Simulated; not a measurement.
# TiSr7F16, LDA +U: a self-consistent calculation at fixed positions

Program: an electronic-structure code (development build), plane waves with its own PAW datasets. The cell is a crystal's, with a point defect. It was generated, and needn't be a real material.

## Input

Lengths are in Å, energies in eV and positions fractional. Keys for the starting density, mixing and convergence are left out.

```yaml
crystal:
  lattice:
    - [0.0, 5.77392623, 5.77392623]
    - [5.77392623, 0.0, 5.77392623]
    - [5.77392623, 5.77392623, 0.0]
  atoms:
    - { symbol: Ti, position: [0.0, 0.0, 0.0], spin: 2.0 }
    - { symbol: Sr, position: [0.0, 0.0, 0.5] }
    - { symbol: Sr, position: [0.0, 0.5, 0.0] }
    - { symbol: Sr, position: [0.0, 0.5, 0.5] }
    - { symbol: Sr, position: [0.5, 0.0, 0.0] }
    - { symbol: Sr, position: [0.5, 0.0, 0.5] }
    - { symbol: Sr, position: [0.5, 0.5, 0.0] }
    - { symbol: Sr, position: [0.5, 0.5, 0.5] }
    - { symbol: F, position: [0.131510551, 0.131510551, 0.131510551] }
    - { symbol: F, position: [0.131510551, 0.131510551, 0.605468346] }
    - { symbol: F, position: [0.131510551, 0.605468346, 0.131510551] }
    - { symbol: F, position: [0.125, 0.625, 0.625] }
    - { symbol: F, position: [0.605468346, 0.131510551, 0.131510551] }
    - { symbol: F, position: [0.625, 0.125, 0.625] }
    - { symbol: F, position: [0.625, 0.625, 0.125] }
    - { symbol: F, position: [0.625, 0.625, 0.625] }
    - { symbol: F, position: [0.375, 0.375, 0.375] }
    - { symbol: F, position: [0.375, 0.375, 0.875] }
    - { symbol: F, position: [0.375, 0.875, 0.375] }
    - { symbol: F, position: [0.394531654, 0.868489449, 0.868489449] }
    - { symbol: F, position: [0.875, 0.375, 0.375] }
    - { symbol: F, position: [0.868489449, 0.394531654, 0.868489449] }
    - { symbol: F, position: [0.868489449, 0.868489449, 0.394531654] }
    - { symbol: F, position: [0.868489449, 0.868489449, 0.868489449] }
kpoints:
  mp_grid: { grid: [3, 3, 3], shift: [0.0, 0.0, 0.0] }
magnetization:
  spin_polarized: true
scf:
  occupations: { method: fermi_dirac, width: 0.055 }
hamiltonian:
  pseudopotentials: { kind: paw }
  xc: lda
  hubbard:
    projectors: all-electron-ortho-atomic
    sites: [{ species: Ti, l: d, u_eff: 3.74 }]
basis:
  ecutwfc: 420
```

## Result

- Free energy: -39304.7645 eV per cell, -1637.6985 eV per atom (its zero depends on the PAW datasets)
- Energy extrapolated to zero smearing: -39304.7645 eV per cell
- Valence electrons: 194
- k-points at the start of the run: 4
- Spin: collinear
- Total spin moment of the cell: about 2.0 μB

Electrons near each atom are the smooth valence density's integral over a sphere (radii in Å: Ti 1.40, Sr 1.40, F 0.96). The spheres may overlap, only waves up to 11 Å⁻¹ are summed, and the values aren't ionic charges. The spin moments are the program's own, from other spheres that don't overlap.

| Atom | Electrons | Spin moment, μB |
|---|---|---|
| Ti 1 | 10.17 | 1.67 |
| Sr 2 | 8.09 | 0.00 |
| Sr 3 | 8.09 | 0.00 |
| Sr 4 | 8.09 | 0.00 |
| Sr 5 | 8.09 | 0.00 |
| Sr 6 | 8.09 | 0.00 |
| Sr 7 | 8.09 | 0.00 |
| Sr 8 | 8.07 | 0.00 |
| F 9 | 6.68 | 0.00 |
| F 10 | 6.68 | 0.00 |
| F 11 | 6.68 | 0.00 |
| F 12 | 6.70 | 0.00 |
| F 13 | 6.68 | 0.00 |
| F 14 | 6.70 | 0.00 |
| F 15 | 6.70 | 0.00 |
| F 16 | 6.70 | 0.00 |
| F 17 | 6.70 | 0.00 |
| F 18 | 6.70 | 0.00 |
| F 19 | 6.70 | 0.00 |
| F 20 | 6.68 | 0.00 |
| F 21 | 6.70 | 0.00 |
| F 22 | 6.68 | 0.00 |
| F 23 | 6.68 | 0.00 |
| F 24 | 6.68 | 0.00 |

Eigenvalues of the Hubbard occupation matrices (spin up; spin down):

- Ti 1 3d: 0.05 0.05 0.05 1.00 1.00; 0.01 0.01 0.04 0.04 0.04

Long-wave Fourier components of the smooth valence density, as its integral over the cell times exp(-iG·r), in electrons:

| h k l | d, Å | Re | Im |
|---|---|---|---|
| 0 0 1 | 6.667 | -0.19 | 0.00 |
| 0 1 0 | 6.667 | -0.19 | 0.00 |
| 1 0 0 | 6.667 | -0.19 | 0.00 |
| 1 1 1 | 6.667 | -0.19 | 0.00 |
| 0 1 1 | 5.774 | -2.17 | 0.00 |
| 1 0 1 | 5.774 | -2.17 | 0.00 |
| 1 1 0 | 5.774 | -2.17 | 0.00 |
| 1 2 1 | 4.083 | 2.72 | 0.00 |
| 2 1 1 | 4.083 | 2.72 | 0.00 |
| 0 1 -1 | 4.083 | 2.72 | 0.00 |
| 1 0 -1 | 4.083 | 2.72 | 0.00 |
| 1 1 2 | 4.083 | 2.72 | 0.00 |
| 1 -1 0 | 4.083 | 2.72 | 0.00 |
| 0 1 2 | 3.482 | 2.13 | 0.00 |

This state isn't known to be the ground state.
